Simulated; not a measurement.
# HfC, PBE: a self-consistent calculation at fixed positions

Program: an electronic-structure code (development build), plane waves with its own PAW datasets. The cell matches entry 9008641 of the Crystallography Open Database, at 1.006 times its volume per atom.

## Input

Lengths are in Å, energies in eV and positions fractional. Keys for the starting density, mixing and convergence are left out.

```yaml
crystal:
  lattice:
    - [0.0, 2.232945, 2.232945]
    - [2.232945, 0.0, 2.232945]
    - [2.232945, 2.232945, 0.0]
  atoms:
    - { symbol: Hf, position: [0.0, 0.0, 0.0] }
    - { symbol: C, position: [0.5, 0.5, 0.5] }
kpoints:
  mp_grid: { grid: [7, 7, 7], shift: [0.0, 0.0, 0.0] }
magnetization:
  spin_polarized: false
scf:
  occupations: { method: fermi_dirac, width: 0.0279 }
  lower_state_search: "off"
hamiltonian:
  pseudopotentials: { kind: paw }
  xc: pbe
basis:
  ecutwfc: 420
```

## Result

- Free energy: -15973.8377 eV per cell, -7986.9189 eV per atom (its zero depends on the PAW datasets)
- Energy extrapolated to zero smearing: -15973.8371 eV per cell
- Valence electrons: 30
- k-points at the start of the run: 20
- Spin: not polarised

Electrons near each atom are the smooth valence density's integral over a sphere (radii in Å: Hf 1.40, C 1.06). The spheres may overlap, only waves up to 11 Å⁻¹ are summed, and the values aren't ionic charges.

| Atom | Electrons |
|---|---|
| Hf 1 | 24.65 |
| C 2 | 4.09 |

Long-wave Fourier components of the smooth valence density, as its integral over the cell times exp(-iG·r), in electrons:

| h k l | d, Å | Re | Im |
|---|---|---|---|
| 0 0 1 | 2.578 | 13.6 | 0.00 |
| 0 1 0 | 2.578 | 13.6 | 0.00 |
| 1 0 0 | 2.578 | 13.6 | 0.00 |
| 1 1 1 | 2.578 | 13.6 | 0.00 |
| 0 1 1 | 2.233 | 15.3 | 0.00 |
| 1 0 1 | 2.233 | 15.3 | 0.00 |
| 1 1 0 | 2.233 | 15.3 | 0.00 |
| 0 1 -1 | 1.579 | 9.16 | 0.00 |
| 1 0 -1 | 1.579 | 9.16 | 0.00 |
| 1 1 2 | 1.579 | 9.16 | 0.00 |
| 1 -1 0 | 1.579 | 9.16 | 0.00 |
| 1 2 1 | 1.579 | 9.16 | 0.00 |
| 2 1 1 | 1.579 | 9.16 | 0.00 |
| 0 1 2 | 1.347 | 5.95 | 0.00 |

This state isn't known to be the ground state.
